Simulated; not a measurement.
# CaF6Pd, PBEsol with spin-orbit coupling: a self-consistent calculation at fixed positions

Program: an electronic-structure code (development build), plane waves with its own PAW datasets. The cell is strained, with displaced atoms. It was generated, and needn't be a real material.

## Input

Lengths are in Å, energies in eV and positions fractional. Keys for the starting density, mixing and convergence are left out.

```yaml
crystal:
  lattice:
    - [2.612882, 4.525707, 5.1e-05]
    - [-2.612665, 4.525582, 0.000143]
    - [-2.612823, 1.508587, 4.896601]
  atoms:
    - { symbol: Ca, position: [0.507403, 0.996639, 0.496455] }
    - { symbol: F, position: [0.253091, 0.842344, 0.79704] }
    - { symbol: F, position: [0.907669, 0.464216, 0.7908] }
    - { symbol: F, position: [0.629434, 0.121712, 0.788819] }
    - { symbol: F, position: [0.741177, 0.162221, 0.213812] }
    - { symbol: F, position: [0.083372, 0.542387, 0.209508] }
    - { symbol: F, position: [0.370243, 0.883323, 0.207471] }
    - { symbol: Pd, position: [0.013766, 0.0048, 0.992098], spin: 1, spin_axis: [-0.45429, 0.2623, 0.85137] }
kpoints:
  mp_grid: { grid: [4, 5, 4], shift: [0.5, 0.5, 0.5] }
magnetization:
  noncollinear: true
  spin_orbit: true
scf:
  occupations: { method: fermi_dirac, width: 0.0646 }
hamiltonian:
  pseudopotentials: { kind: paw_fr }
  xc: pbesol
basis:
  ecutwfc: 420
```

## Result

- Free energy: -13506.3828 eV per cell, -1688.2978 eV per atom (its zero depends on the PAW datasets)
- Energy extrapolated to zero smearing: -13506.3828 eV per cell
- Valence electrons: 70
- k-points at the start of the run: 80
- Spin: spinor wavefunctions, with every site's spin moment under 0.01 μB

Electrons near each atom are the smooth valence density's integral over a sphere (radii in Å: Ca 1.40, F 0.96, Pd 1.40). The spheres may overlap, only waves up to 11 Å⁻¹ are summed, and the values aren't ionic charges.

| Atom | Electrons |
|---|---|
| Ca 1 | 8.62 |
| F 2 | 6.73 |
| F 3 | 6.71 |
| F 4 | 6.66 |
| F 5 | 6.66 |
| F 6 | 6.66 |
| F 7 | 6.71 |
| Pd 8 | 18.10 |

Long-wave Fourier components of the smooth valence density, as its integral over the cell times exp(-iG·r), in electrons:

| h k l | d, Å | Re | Im |
|---|---|---|---|
| 0 0 1 | 4.896 | 17.0 | 0.43 |
| 1 1 0 | 4.325 | 8.18 | -1.40 |
| 1 0 0 | 4.325 | 8.35 | -0.54 |
| 0 1 1 | 4.325 | 8.79 | 0.33 |
| 1 1 1 | 3.853 | 23.5 | -1.12 |
| 1 0 -1 | 3.853 | 23.0 | -2.66 |
| 0 1 0 | 3.853 | 23.4 | -0.28 |
| 0 1 2 | 2.852 | 13.8 | 1.64 |
| 1 0 1 | 2.852 | 13.9 | -0.89 |
| 1 1 -1 | 2.852 | 13.5 | -2.53 |
| 2 1 0 | 2.613 | -0.51 | -2.49 |
| 1 2 1 | 2.613 | 1.15 | -0.62 |
| 1 -1 -1 | 2.613 | 0.73 | -2.27 |
| 1 1 2 | 2.464 | 5.18 | 0.04 |

This state isn't known to be the ground state.
